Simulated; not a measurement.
# Si8Na8, r2SCAN: a self-consistent calculation at fixed positions

Program: an electronic-structure code (development build), plane waves with its own PAW datasets. The cell is strained, with displaced atoms. It was generated, and needn't be a real material.

## Input

Lengths are in Å, energies in eV and positions fractional. Keys for the starting density, mixing and convergence are left out.

```yaml
crystal:
  lattice:
    - [0.000154, 6.701314, -0.004915]
    - [6.155926, -3.350514, -0.026977]
    - [-0.658558, 3.357959, -9.872744]
  atoms:
    - { symbol: Si, position: [0.340101, 0.905961, 0.815498] }
    - { symbol: Si, position: [0.221916, 0.555504, 0.687175] }
    - { symbol: Si, position: [0.638439, 0.071752, 0.186989] }
    - { symbol: Si, position: [0.766085, 0.432443, 0.302489] }
    - { symbol: Si, position: [0.139922, 0.839994, 0.643839] }
    - { symbol: Si, position: [0.94587, 0.667041, 0.861194] }
    - { symbol: Si, position: [0.858423, 0.161445, 0.360299] }
    - { symbol: Si, position: [0.067075, 0.35271, 0.146032] }
    - { symbol: Na, position: [0.695273, 0.360719, 0.639695] }
    - { symbol: Na, position: [0.985504, 0.168602, 0.86129] }
    - { symbol: Na, position: [0.317599, 0.660819, 0.358964] }
    - { symbol: Na, position: [0.003524, 0.841402, 0.141819] }
    - { symbol: Na, position: [0.456929, 0.68395, 0.949992] }
    - { symbol: Na, position: [0.726285, 0.803327, 0.542935] }
    - { symbol: Na, position: [0.531376, 0.307091, 0.040584] }
    - { symbol: Na, position: [0.284074, 0.191446, 0.449655] }
kpoints:
  mp_grid: { grid: [3, 3, 2], shift: [0.5, 0.5, 0.5] }
magnetization:
  spin_polarized: false
scf:
  occupations: { method: fermi_dirac, width: 0.1187 }
  lower_state_search: "off"
hamiltonian:
  pseudopotentials: { kind: paw }
  xc: r2scan
basis:
  ecutwfc: 500
```

## Result

- Free energy: -17022.1446 eV per cell, -1063.8840 eV per atom (its zero depends on the PAW datasets)
- Energy extrapolated to zero smearing: -17022.1435 eV per cell
- Valence electrons: 104
- k-points at the start of the run: 9
- Spin: not polarised

Electrons near each atom are the smooth valence density's integral over a sphere (radii in Å: Si 1.40, Na 1.40). The spheres may overlap, only waves up to 11 Å⁻¹ are summed, and the values aren't ionic charges.

| Atom | Electrons |
|---|---|
| Si 1 | 3.40 |
| Si 2 | 3.30 |
| Si 3 | 3.24 |
| Si 4 | 3.32 |
| Si 5 | 3.29 |
| Si 6 | 3.37 |
| Si 7 | 3.23 |
| Si 8 | 3.28 |
| Na 9 | 8.20 |
| Na 10 | 8.20 |
| Na 11 | 8.20 |
| Na 12 | 8.21 |
| Na 13 | 8.25 |
| Na 14 | 8.22 |
| Na 15 | 8.23 |
| Na 16 | 8.23 |

Long-wave Fourier components of the smooth valence density, as the integral over the cell of the density times exp(-iG·r), in electrons:

| h k l | d, Å | Re | Im |
|---|---|---|---|
| 0 0 1 | 9.873 | 0.31 | -0.17 |
| 0 1 0 | 6.144 | -2.15 | 0.65 |
| 1 -1 1 | 5.686 | -2.37 | 0.31 |
| 1 0 0 | 5.683 | -2.05 | -0.06 |
| 1 0 1 | 5.596 | -3.02 | 0.04 |
| 1 -1 0 | 5.591 | 4.02 | -0.41 |
| 0 1 -1 | 5.368 | 0.01 | 0.73 |
| 0 1 1 | 5.078 | 0.71 | -2.05 |
| 0 0 2 | 4.937 | 10.5 | 1.29 |
| 1 -1 2 | 4.455 | -7.28 | -1.38 |
| 1 0 -1 | 4.450 | 6.94 | -1.20 |
| 1 0 2 | 4.326 | 1.13 | -1.27 |
| 1 -1 -1 | 4.321 | 0.92 | 1.27 |
| 0 1 -2 | 3.970 | -0.45 | -1.10 |

This state isn't known to be the ground state.
